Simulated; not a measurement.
# Co8Fe8, PBE: a self-consistent calculation at fixed positions

Program: an electronic-structure code (development build), plane waves with its own PAW datasets. The cell is a slab in vacuum. It was generated, and needn't be a real material.

## Input

Lengths are in Å, energies in eV and positions fractional. Keys for the starting density, mixing and convergence are left out.

```yaml
crystal:
  lattice:
    - [2.770225, 0.0, 0.0]
    - [-0.02117, -2.990156, 0.0]
    - [0.0, 0.0, 31.984455]
  atoms:
    - { symbol: Co, position: [0.976145, 0.969506, 0.022902] }
    - { symbol: Co, position: [0.997384, 0.965319, 0.109692] }
    - { symbol: Co, position: [0.911769, 0.004106, 0.190682] }
    - { symbol: Co, position: [0.942292, 0.963072, 0.275369] }
    - { symbol: Co, position: [0.958306, 0.95065, 0.357699] }
    - { symbol: Co, position: [0.940252, 0.89614, 0.439487] }
    - { symbol: Co, position: [0.944034, 0.01296, 0.523737] }
    - { symbol: Co, position: [0.894618, 0.93421, 0.606304] }
    - { symbol: Fe, position: [0.429899, 0.485961, 0.063885] }
    - { symbol: Fe, position: [0.546483, 0.456107, 0.147064] }
    - { symbol: Fe, position: [0.432618, 0.512337, 0.232412] }
    - { symbol: Fe, position: [0.484083, 0.463984, 0.315337] }
    - { symbol: Fe, position: [0.404734, 0.479253, 0.399112] }
    - { symbol: Fe, position: [0.336195, 0.402482, 0.483599] }
    - { symbol: Fe, position: [0.374835, 0.483584, 0.564905] }
    - { symbol: Fe, position: [0.349406, 0.437173, 0.649688] }
kpoints:
  mp_grid: { grid: [6, 6, 1], shift: [0.0, 0.5, 0.0] }
magnetization:
  spin_polarized: false
scf:
  occupations: { method: fermi_dirac }
  lower_state_search: "off"
hamiltonian:
  pseudopotentials: { kind: paw }
  xc: pbe
basis:
  ecutwfc: 420
```

## Result

- Free energy: -76842.5119 eV per cell, -4802.6570 eV per atom (its zero depends on the PAW datasets)
- Energy extrapolated to zero smearing: -76841.6732 eV per cell
- Valence electrons: 264
- k-points at the start of the run: 18
- Spin: not polarised

Electrons near each atom are the smooth valence density's integral over a sphere (radii in Å: Co 1.39, Fe 1.40). The spheres may overlap, only waves up to 11 Å⁻¹ are summed, and the values aren't ionic charges.

| Atom | Electrons |
|---|---|
| Co 1 | 16.45 |
| Co 2 | 17.08 |
| Co 3 | 17.06 |
| Co 4 | 17.06 |
| Co 5 | 17.08 |
| Co 6 | 17.11 |
| Co 7 | 17.31 |
| Co 8 | 16.98 |
| Fe 9 | 15.91 |
| Fe 10 | 16.18 |
| Fe 11 | 16.00 |
| Fe 12 | 16.06 |
| Fe 13 | 16.12 |
| Fe 14 | 16.27 |
| Fe 15 | 16.12 |
| Fe 16 | 15.44 |

Long-wave Fourier components of the smooth valence density, as its integral over the cell times exp(-iG·r), in electrons:

| h k l | d, Å | Re | Im |
|---|---|---|---|
| 0 0 1 | 31.985 | -56.1 | -93.5 |
| 0 0 2 | 15.992 | 26.2 | -47.3 |
| 0 0 3 | 10.662 | 0.19 | 0.10 |
| 0 0 4 | 7.996 | -14.7 | -22.9 |
| 0 0 5 | 6.397 | 9.22 | -17.0 |
| 0 0 6 | 5.331 | 1.76 | -0.03 |
| 0 0 7 | 4.569 | -5.23 | -10.9 |
| 0 0 8 | 3.998 | 7.63 | -16.2 |
| 0 0 9 | 3.554 | 0.58 | -1.41 |
| 0 0 10 | 3.198 | -4.19 | -13.5 |
| 0 1 0 | 2.990 | 7.97 | 3.82 |
| 0 1 1 | 2.977 | 12.7 | -6.83 |
| 0 1 -1 | 2.977 | 1.60 | 9.09 |
| 0 1 2 | 2.939 | 3.10 | 1.89 |

This state isn't known to be the ground state.
